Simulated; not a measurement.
# Nb4O12K4, LDA +U: a self-consistent calculation at fixed positions

Program: an electronic-structure code (development build), plane waves with its own PAW datasets. The cell is a crystal's, with a point defect. It was generated, and needn't be a real material.

## Input

Lengths are in Å, energies in eV and positions fractional. Keys for the starting density, mixing and convergence are left out.

```yaml
crystal:
  lattice:
    - [4.06673224, 4.06673224, 0.0]
    - [-4.06673224, 4.06673224, 0.0]
    - [0.0, 0.0, 8.13346447]
  atoms:
    - { symbol: Nb, position: [0.0, 0.0, 0.0], spin: 1.0 }
    - { symbol: Nb, position: [0.0, 0.0, 0.5] }
    - { symbol: Nb, position: [0.5, 0.5, 0.0] }
    - { symbol: Nb, position: [0.5, 0.5, 0.5] }
    - { symbol: O, position: [0.267178244, 0.732821756, 0.0] }
    - { symbol: O, position: [0.25, 0.75, 0.5] }
    - { symbol: O, position: [0.732821756, 0.267178244, 0.0] }
    - { symbol: O, position: [0.75, 0.25, 0.5] }
    - { symbol: O, position: [0.267178244, 0.267178244, 0.0] }
    - { symbol: O, position: [0.25, 0.25, 0.5] }
    - { symbol: O, position: [0.732821756, 0.732821756, 0.0] }
    - { symbol: O, position: [0.75, 0.75, 0.5] }
    - { symbol: O, position: [0.0, 0.0, 0.267178244] }
    - { symbol: O, position: [0.0, 0.0, 0.732821756] }
    - { symbol: O, position: [0.5, 0.5, 0.25] }
    - { symbol: O, position: [0.5, 0.5, 0.75] }
    - { symbol: K, position: [0.5, 0.0, 0.25] }
    - { symbol: K, position: [0.5, 0.0, 0.75] }
    - { symbol: K, position: [0.0, 0.5, 0.25] }
    - { symbol: K, position: [0.0, 0.5, 0.75] }
kpoints:
  mp_grid: { grid: [3, 3, 3], shift: [0.0, 0.0, 0.5] }
magnetization:
  spin_polarized: true
scf:
  occupations: { method: fermi_dirac }
hamiltonian:
  pseudopotentials: { kind: paw }
  xc: lda
  hubbard:
    projectors: all-electron-ortho-atomic
    sites: [{ species: Nb, l: d, u_eff: 5.55 }]
basis:
  ecutwfc: 420
total_charge: -1
```

## Result

- Free energy: -30405.8597 eV per cell, -1520.2930 eV per atom (its zero depends on the PAW datasets)
- Energy extrapolated to zero smearing: -30405.8595 eV per cell
- Valence electrons: 161
- k-points at the start of the run: 14 (the crystal's symmetry wasn't imposed)
- Spin: collinear
- Total spin moment of the cell: about 1.0 μB

Electrons near each atom are the smooth valence density's integral over a sphere (radii in Å: Nb 1.40, O 0.95, K 1.40). The spheres may overlap, only waves up to 11 Å⁻¹ are summed, and the values aren't ionic charges. The spin moments are the program's own, from other spheres that don't overlap.

| Atom | Electrons | Spin moment, μB |
|---|---|---|
| Nb 1 | 11.11 | 0.55 |
| Nb 2 | 12.05 | 0.02 |
| Nb 3 | 12.46 | 0.02 |
| Nb 4 | 11.64 | 0.01 |
| O 5 | 5.76 | -0.01 |
| O 6 | 5.73 | 0.00 |
| O 7 | 5.76 | -0.01 |
| O 8 | 5.73 | 0.00 |
| O 9 | 5.76 | -0.01 |
| O 10 | 5.73 | 0.00 |
| O 11 | 5.76 | -0.01 |
| O 12 | 5.73 | 0.00 |
| O 13 | 5.75 | -0.01 |
| O 14 | 5.75 | -0.01 |
| O 15 | 5.73 | 0.00 |
| O 16 | 5.73 | 0.00 |
| K 17 | 7.92 | 0.00 |
| K 18 | 7.92 | 0.00 |
| K 19 | 7.91 | 0.00 |
| K 20 | 7.91 | 0.00 |

Long-wave Fourier components of the smooth valence density, as its integral over the cell times exp(-iG·r), in electrons:

| h k l | d, Å | Re | Im |
|---|---|---|---|
| 0 0 1 | 8.133 | -1.25 | 0.00 |
| 0 1 0 | 5.751 | -2.51 | 0.00 |
| 1 0 0 | 5.751 | -2.45 | 0.00 |
| 0 1 1 | 4.696 | -3.58 | 0.00 |
| 0 1 -1 | 4.696 | -3.58 | 0.00 |
| 1 0 1 | 4.696 | -3.54 | 0.00 |
| 1 0 -1 | 4.696 | -3.54 | 0.00 |
| 1 1 0 | 4.067 | 29.9 | 0.00 |
| 1 -1 0 | 4.067 | 29.9 | 0.00 |
| 0 0 2 | 4.067 | 29.9 | 0.00 |
| 1 1 1 | 3.637 | -0.80 | 0.00 |
| 1 1 -1 | 3.637 | -0.80 | 0.00 |
| 1 -1 1 | 3.637 | -0.80 | 0.00 |
| 1 -1 -1 | 3.637 | -0.80 | 0.00 |

This state isn't known to be the ground state.
